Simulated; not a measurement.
# Sr4Pd4Al2, r2SCAN: a self-consistent calculation at fixed positions

Program: an electronic-structure code (development build), plane waves with its own PAW datasets. The cell is strained, with displaced atoms. It was generated, and needn't be a real material.

## Input

Lengths are in Å, energies in eV and positions fractional. Keys for the starting density, mixing and convergence are left out.

```yaml
crystal:
  lattice:
    - [-5.176648, -0.015948, 3.070663]
    - [5.111947, 0.054874, 2.95917]
    - [0.020633, 7.690035, 3.065097]
  atoms:
    - { symbol: Sr, position: [0.327308, 0.64686, 0.101988] }
    - { symbol: Sr, position: [0.757304, 0.416752, 0.896207] }
    - { symbol: Sr, position: [0.41504, 0.55931, 0.588552] }
    - { symbol: Sr, position: [0.148576, 0.011996, 0.418548] }
    - { symbol: Pd, position: [0.717643, 0.035218, 0.248045] }
    - { symbol: Pd, position: [0.315168, 0.007753, 0.765659] }
    - { symbol: Pd, position: [0.807109, 0.025438, 0.72883] }
    - { symbol: Pd, position: [0.775017, 0.574824, 0.275025] }
    - { symbol: Al, position: [0.995677, 0.040064, 0.992253] }
    - { symbol: Al, position: [0.761395, 0.272256, 0.521499] }
kpoints:
  mp_grid: { grid: [4, 4, 3], shift: [0.5, 0.0, 0.0] }
magnetization:
  spin_polarized: false
scf:
  occupations: { method: fermi_dirac, width: 0.0217 }
  lower_state_search: "off"
hamiltonian:
  pseudopotentials: { kind: paw }
  xc: r2scan
basis:
  ecutwfc: 500
```

## Result

- Free energy: -43250.1187 eV per cell, -4325.0119 eV per atom (its zero depends on the PAW datasets)
- Energy extrapolated to zero smearing: -43250.1131 eV per cell
- Valence electrons: 118
- k-points at the start of the run: 24
- Spin: not polarised

Electrons near each atom are the smooth valence density's integral over a sphere (radii in Å: Sr 1.40, Pd 1.40, Al 1.40). The spheres may overlap, only waves up to 11 Å⁻¹ are summed, and the values aren't ionic charges.

| Atom | Electrons |
|---|---|
| Sr 1 | 8.06 |
| Sr 2 | 8.07 |
| Sr 3 | 8.11 |
| Sr 4 | 8.08 |
| Pd 5 | 17.36 |
| Pd 6 | 17.39 |
| Pd 7 | 17.52 |
| Pd 8 | 17.37 |
| Al 9 | 2.18 |
| Al 10 | 2.56 |

Long-wave Fourier components of the smooth valence density, as its integral over the cell times exp(-iG·r), in electrons:

| h k l | d, Å | Re | Im |
|---|---|---|---|
| 0 0 1 | 7.670 | -4.07 | 0.84 |
| 1 -1 0 | 5.143 | -1.86 | 1.14 |
| 1 0 1 | 4.975 | 19.6 | -1.49 |
| 1 0 0 | 4.961 | -4.49 | 23.7 |
| 0 1 1 | 4.912 | 5.66 | 20.9 |
| 0 1 0 | 4.857 | 23.0 | 2.43 |
| 1 -1 -1 | 4.300 | -11.7 | 1.13 |
| 1 -1 1 | 4.244 | -10.3 | -1.32 |
| 0 0 2 | 3.835 | -42.4 | 2.55 |
| 1 0 2 | 3.671 | -5.40 | -19.8 |
| 0 1 2 | 3.663 | -21.9 | 3.20 |
| 1 0 -1 | 3.655 | -20.1 | 3.58 |
| 0 1 -1 | 3.596 | -13.4 | -18.7 |
| 1 -1 -2 | 3.095 | -18.7 | 0.16 |

This state isn't known to be the ground state.
